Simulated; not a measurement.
# N4Er4, PBE: a self-consistent calculation at fixed positions

Program: an electronic-structure code (development build), plane waves with its own PAW datasets. The cell is strained, with displaced atoms. It was generated, and needn't be a real material.

## Input

Lengths are in Å, energies in eV and positions fractional. Keys for the starting density, mixing and convergence are left out.

```yaml
crystal:
  lattice:
    - [-4.84012, 0.010094, -0.049625]
    - [0.049625, -0.002666, 4.779343]
    - [2.434779, 4.8286, 2.411818]
  atoms:
    - { symbol: "N", position: [0.749374, 0.253453, 0.494346] }
    - { symbol: "N", position: [0.261504, 0.755988, 0.495326] }
    - { symbol: "N", position: [0.007026, 0.493865, 0.998835] }
    - { symbol: "N", position: [0.477934, 0.997179, 0.987095] }
    - { symbol: Er, position: [0.985653, 0.993486, 0.99948] }
    - { symbol: Er, position: [0.515566, 0.483613, 0.01126] }
    - { symbol: Er, position: [0.751905, 0.748787, 0.477775] }
    - { symbol: Er, position: [0.254026, 0.251146, 0.503504] }
kpoints:
  mp_grid: { grid: [4, 4, 4], shift: [0.0, 0.5, 0.0] }
magnetization:
  spin_polarized: false
scf:
  occupations: { method: fermi_dirac }
  lower_state_search: "off"
hamiltonian:
  pseudopotentials: { kind: paw }
  xc: pbe
basis:
  ecutwfc: 420
```

## Result

- Free energy: -49890.4956 eV per cell, -6236.3119 eV per atom (its zero depends on the PAW datasets)
- Energy extrapolated to zero smearing: -49889.5752 eV per cell
- Valence electrons: 108
- k-points at the start of the run: 32
- Spin: not polarised

Electrons near each atom are the smooth valence density's integral over a sphere (radii in Å: N 1.02, Er 1.40). The spheres may overlap, only waves up to 11 Å⁻¹ are summed, and the values aren't ionic charges.

| Atom | Electrons |
|---|---|
| N 1 | 4.82 |
| N 2 | 4.79 |
| N 3 | 4.78 |
| N 4 | 4.83 |
| Er 5 | 20.18 |
| Er 6 | 20.19 |
| Er 7 | 20.18 |
| Er 8 | 20.20 |

Long-wave Fourier components of the smooth valence density, as its integral over the cell times exp(-iG·r), in electrons:

| h k l | d, Å | Re | Im |
|---|---|---|---|
| 0 0 1 | 4.835 | 0.12 | -3.27 |
| 1 0 0 | 4.335 | -0.52 | 2.51 |
| 1 0 -1 | 4.321 | -2.35 | 1.71 |
| 0 1 0 | 4.286 | -0.11 | -1.18 |
| 0 1 1 | 4.282 | 2.96 | 0.62 |
| 1 -1 -1 | 3.436 | 0.06 | 1.03 |
| 1 1 0 | 3.366 | -0.10 | 1.62 |
| 1 -1 0 | 2.806 | 42.1 | -2.71 |
| 1 -1 -2 | 2.796 | 41.7 | -3.04 |
| 1 1 1 | 2.765 | 41.8 | 1.48 |
| 1 1 -1 | 2.760 | 41.7 | 1.10 |
| 1 0 1 | 2.688 | 2.80 | 2.80 |
| 1 0 -2 | 2.678 | 3.86 | -0.09 |
| 0 1 -1 | 2.674 | -1.79 | -2.00 |

This state isn't known to be the ground state.
